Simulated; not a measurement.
# Ti2Se2, HSE06: a self-consistent calculation at fixed positions

Program: an electronic-structure code (development build), plane waves with its own PAW datasets. The cell is strained, with displaced atoms. It was generated, and needn't be a real material.

## Input

Lengths are in Å, energies in eV and positions fractional. Keys for the starting density, mixing and convergence are left out.

```yaml
crystal:
  lattice:
    - [3.600327, -0.05691, 0.009794]
    - [-1.849449, 3.208279, -0.012451]
    - [0.017119, -0.015247, 6.334132]
  atoms:
    - { symbol: Ti, position: [0.00197, 0.995077, 0.003265] }
    - { symbol: Ti, position: [0.005509, 0.997871, 0.49469] }
    - { symbol: Se, position: [0.349901, 0.68386, 0.252228] }
    - { symbol: Se, position: [0.65087, 0.337912, 0.752244] }
kpoints:
  mp_grid: { grid: [4, 4, 2], shift: [0, 0, 0] }
magnetization:
  spin_polarized: false
scf:
  occupations: { method: fermi_dirac }
hamiltonian:
  pseudopotentials: { kind: paw }
  xc: hse06
basis:
  ecutwfc: 420
```

## Result

The hybrid ran on the mesh above. Its free energy and density were then corrected to a 6×6×3 mesh, by adding the change that a PBE run showed between the two meshes.

- Free energy: -15943.2805 eV per cell, -3985.8201 eV per atom (its zero depends on the PAW datasets)
- Valence electrons: 56
- k-points at the start of the run: 20
- Spin: not polarised

Electrons near each atom are the smooth valence density's integral over a sphere (radii in Å: Ti 1.40, Se 1.40). The spheres may overlap, only waves up to 11 Å⁻¹ are summed, and the values aren't ionic charges.

| Atom | Electrons |
|---|---|
| Ti 1 | 10.88 |
| Ti 2 | 10.89 |
| Se 3 | 15.33 |
| Se 4 | 15.29 |

Long-wave Fourier components of the smooth valence density, as its integral over the cell times exp(-iG·r), in electrons:

| h k l | d, Å | Re | Im |
|---|---|---|---|
| 0 0 1 | 6.334 | 0.01 | -0.56 |
| 0 1 0 | 3.179 | 4.69 | 1.06 |
| 1 -1 0 | 3.175 | 5.13 | -1.37 |
| 0 0 2 | 3.167 | -7.53 | 0.84 |
| 1 0 0 | 3.091 | 1.84 | -0.32 |
| 0 1 -1 | 2.846 | -18.6 | 1.53 |
| 1 -1 1 | 2.846 | 18.8 | 0.63 |
| 0 1 1 | 2.836 | 18.5 | -1.80 |
| 1 -1 -1 | 2.830 | -18.6 | -1.09 |
| 1 0 1 | 2.780 | -16.7 | 0.05 |
| 1 0 -1 | 2.775 | 16.7 | 0.73 |
| 1 -1 2 | 2.250 | 18.7 | -0.07 |
| 0 1 -2 | 2.249 | 19.0 | -0.23 |
| 0 1 2 | 2.238 | 18.9 | -0.39 |

This state isn't known to be the ground state.
